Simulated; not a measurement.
# K2OsCl5, a composed functional: a self-consistent calculation at fixed positions

Program: an electronic-structure code (development build), plane waves with its own PAW datasets. The cell is a crystal's, with a point defect. It was generated, and needn't be a real material.

## Input

Lengths are in Å, energies in eV and positions fractional. Keys for the starting density, mixing and convergence are left out.

```yaml
crystal:
  lattice:
    - [0.042109, 4.861113, 4.834545]
    - [4.880846, 0.030865, 4.845789]
    - [4.890504, 4.882015, 0.021207]
  atoms:
    - { symbol: K, position: [0.218964, 0.247245, 0.275354] }
    - { symbol: K, position: [0.743525, 0.721563, 0.789703] }
    - { symbol: Os, position: [0.95272, 0.015361, 0.039749] }
    - { symbol: Cl, position: [0.742227, 0.269794, 0.209425] }
    - { symbol: Cl, position: [0.283652, 0.760811, 0.181811] }
    - { symbol: Cl, position: [0.209457, 0.742681, 0.798185] }
    - { symbol: Cl, position: [0.808005, 0.222563, 0.764541] }
    - { symbol: Cl, position: [0.742498, 0.782339, 0.263323] }
kpoints:
  mp_grid: { grid: [2, 2, 2], shift: [0, 0, 0] }
magnetization:
  spin_polarized: false
scf:
  occupations: { method: fermi_dirac }
hamiltonian:
  pseudopotentials: { kind: paw }
  xc:
    exchange: pbe
    correlation: pbe
    exx: [{ coeff: 0.383, omega: 0.415 }, { coeff: 0.095 }]
basis:
  ecutwfc: 420
```

## Result

The hybrid ran on the mesh above. Its free energy and density were then corrected to a 3×3×3 mesh, by adding the change that a PBE run showed between the two meshes.

- Free energy: -19873.5371 eV per cell, -2484.1921 eV per atom (its zero depends on the PAW datasets)
- Valence electrons: 69
- k-points at the start of the run: 8
- Spin: not polarised

Electrons near each atom are the smooth valence density's integral over a sphere (radii in Å: K 1.40, Os 1.40, Cl 1.28). The spheres may overlap, only waves up to 11 Å⁻¹ are summed, and the values aren't ionic charges.

| Atom | Electrons |
|---|---|
| K 1 | 7.80 |
| K 2 | 7.82 |
| Os 3 | 15.50 |
| Cl 4 | 6.54 |
| Cl 5 | 6.29 |
| Cl 6 | 6.27 |
| Cl 7 | 6.51 |
| Cl 8 | 6.43 |

Long-wave Fourier components of the smooth valence density, as its integral over the cell times exp(-iG·r), in electrons:

| h k l | d, Å | Re | Im |
|---|---|---|---|
| 1 1 1 | 5.636 | 17.6 | 5.08 |
| 0 0 1 | 5.604 | 19.2 | -8.80 |
| 0 1 0 | 5.589 | 13.6 | 4.69 |
| 1 0 0 | 5.572 | 15.5 | 9.65 |
| 0 1 1 | 4.864 | 3.10 | -1.30 |
| 1 0 1 | 4.856 | 4.84 | 4.16 |
| 1 1 0 | 4.830 | 14.9 | -0.88 |
| 1 1 2 | 3.455 | 9.44 | -7.77 |
| 1 2 1 | 3.439 | 17.4 | 1.01 |
| 2 1 1 | 3.428 | 17.4 | 9.66 |
| 0 1 -1 | 3.421 | 16.7 | 6.27 |
| 1 -1 0 | 3.418 | 8.45 | 6.27 |
| 1 0 -1 | 3.416 | 14.9 | 3.48 |
| 1 2 2 | 2.945 | 10.4 | -0.19 |

This state isn't known to be the ground state.
